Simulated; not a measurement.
# Sn2I2, r2SCAN: a self-consistent calculation at fixed positions

Program: an electronic-structure code (development build), plane waves with its own PAW datasets. The cell is a known structure type with other elements put in, then strained and with its atoms displaced. It was generated, and needn't be a real material.

## Input

Lengths are in Å, energies in eV and positions fractional. Keys for the starting density, mixing and convergence are left out.

```yaml
crystal:
  lattice:
    - [4.689546, 0.003585, 0.006178]
    - [2.339963, -6.295437, -0.01214]
    - [-0.006367, -0.011698, -4.818767]
  atoms:
    - { symbol: Sn, position: [0.411069, 0.166378, 0.729515] }
    - { symbol: Sn, position: [0.567072, 0.794396, 0.279027] }
    - { symbol: I, position: [0.126629, 0.704981, 0.716706] }
    - { symbol: I, position: [0.893003, 0.272804, 0.279562] }
kpoints:
  mp_grid: { grid: [4, 3, 4], shift: [0.5, 0.5, 0.0] }
magnetization:
  spin_polarized: false
scf:
  occupations: { method: fermi_dirac }
  lower_state_search: "off"
hamiltonian:
  pseudopotentials: { kind: paw }
  xc: r2scan
basis:
  ecutwfc: 500
```

## Result

- Free energy: -27133.2637 eV per cell, -6783.3159 eV per atom (its zero depends on the PAW datasets)
- Energy extrapolated to zero smearing: -27133.2231 eV per cell
- Valence electrons: 62
- k-points at the start of the run: 24
- Spin: not polarised

Electrons near each atom are the smooth valence density's integral over a sphere (radii in Å: Sn 1.40, I 1.40). The spheres may overlap, only waves up to 11 Å⁻¹ are summed, and the values aren't ionic charges.

| Atom | Electrons |
|---|---|
| Sn 1 | 11.99 |
| Sn 2 | 12.00 |
| I 3 | 15.05 |
| I 4 | 15.05 |

Long-wave Fourier components of the smooth valence density, as its integral over the cell times exp(-iG·r), in electrons:

| h k l | d, Å | Re | Im |
|---|---|---|---|
| 0 1 0 | 6.297 | 3.07 | 0.72 |
| 0 0 1 | 4.819 | -8.69 | 0.03 |
| 1 0 0 | 4.397 | 0.83 | -2.45 |
| 1 1 0 | 4.393 | -3.07 | -2.99 |
| 0 1 1 | 3.836 | -5.90 | -0.24 |
| 0 1 -1 | 3.818 | 5.60 | -1.39 |
| 1 0 -1 | 3.255 | -22.9 | 0.72 |
| 1 1 -1 | 3.248 | 28.7 | 2.69 |
| 1 1 1 | 3.245 | -28.9 | -1.82 |
| 1 0 1 | 3.241 | 21.3 | -0.13 |
| 0 2 0 | 3.149 | -30.2 | -5.47 |
| 1 -1 0 | 3.130 | -15.4 | 2.17 |
| 1 2 0 | 3.126 | -15.5 | -0.14 |
| 0 2 1 | 2.642 | 21.6 | 4.11 |

This state isn't known to be the ground state.
